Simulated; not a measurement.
# Ir3ScSi, a composed functional: a self-consistent calculation at fixed positions

Program: an electronic-structure code (development build), plane waves with its own PAW datasets. The cell is a known structure type with other elements put in, at an estimated volume. It was generated, and needn't be a real material.

## Input

Lengths are in Å, energies in eV and positions fractional. Keys for the starting density, mixing and convergence are left out.

```yaml
crystal:
  lattice:
    - [4.14779085, 0.0, 0.0]
    - [0.0, 4.14779085, 0.0]
    - [0.0, 0.0, 4.14779085]
  atoms:
    - { symbol: Ir, position: [0.0, 0.5, 0.5] }
    - { symbol: Ir, position: [0.5, 0.0, 0.5] }
    - { symbol: Ir, position: [0.5, 0.5, 0.0] }
    - { symbol: Sc, position: [0.0, 0.0, 0.0] }
    - { symbol: Si, position: [0.5, 0.5, 0.5] }
kpoints:
  mp_grid: { grid: [4, 4, 4], shift: [0.5, 0.5, 0.5] }
magnetization:
  spin_polarized: false
scf:
  occupations: { method: fermi_dirac }
  lower_state_search: "off"
hamiltonian:
  pseudopotentials: { kind: paw }
  xc: { exchange: { slater: 0.77, rpw86: 0.23 }, correlation: pbesol }
basis:
  ecutwfc: 420
```

## Result

- Free energy: -37768.3894 eV per cell, -7553.6779 eV per atom (its zero depends on the PAW datasets)
- Energy extrapolated to zero smearing: -37768.3770 eV per cell
- Valence electrons: 66
- k-points at the start of the run: 4
- Spin: not polarised

Electrons near each atom are the smooth valence density's integral over a sphere (radii in Å: Ir 1.40, Sc 1.40, Si 1.40). The spheres may overlap, only waves up to 11 Å⁻¹ are summed, and the values aren't ionic charges.

| Atom | Electrons |
|---|---|
| Ir 1 | 16.54 |
| Ir 2 | 16.54 |
| Ir 3 | 16.54 |
| Sc 4 | 9.62 |
| Si 5 | 7.47 |

Long-wave Fourier components of the smooth valence density, as its integral over the cell times exp(-iG·r), in electrons:

| h k l | d, Å | Re | Im |
|---|---|---|---|
| 0 0 1 | 4.148 | -6.88 | 0.00 |
| 0 1 0 | 4.148 | -6.88 | 0.00 |
| 1 0 0 | 4.148 | -6.88 | 0.00 |
| 0 1 1 | 2.933 | -2.54 | 0.00 |
| 0 1 -1 | 2.933 | -2.54 | 0.00 |
| 1 0 1 | 2.933 | -2.54 | 0.00 |
| 1 0 -1 | 2.933 | -2.54 | 0.00 |
| 1 1 0 | 2.933 | -2.54 | 0.00 |
| 1 -1 0 | 2.933 | -2.54 | 0.00 |
| 1 1 1 | 2.395 | 27.3 | 0.00 |
| 1 1 -1 | 2.395 | 27.3 | 0.00 |
| 1 -1 1 | 2.395 | 27.3 | 0.00 |
| 1 -1 -1 | 2.395 | 27.3 | 0.00 |
| 0 0 2 | 2.074 | 22.5 | 0.00 |

This state isn't known to be the ground state.
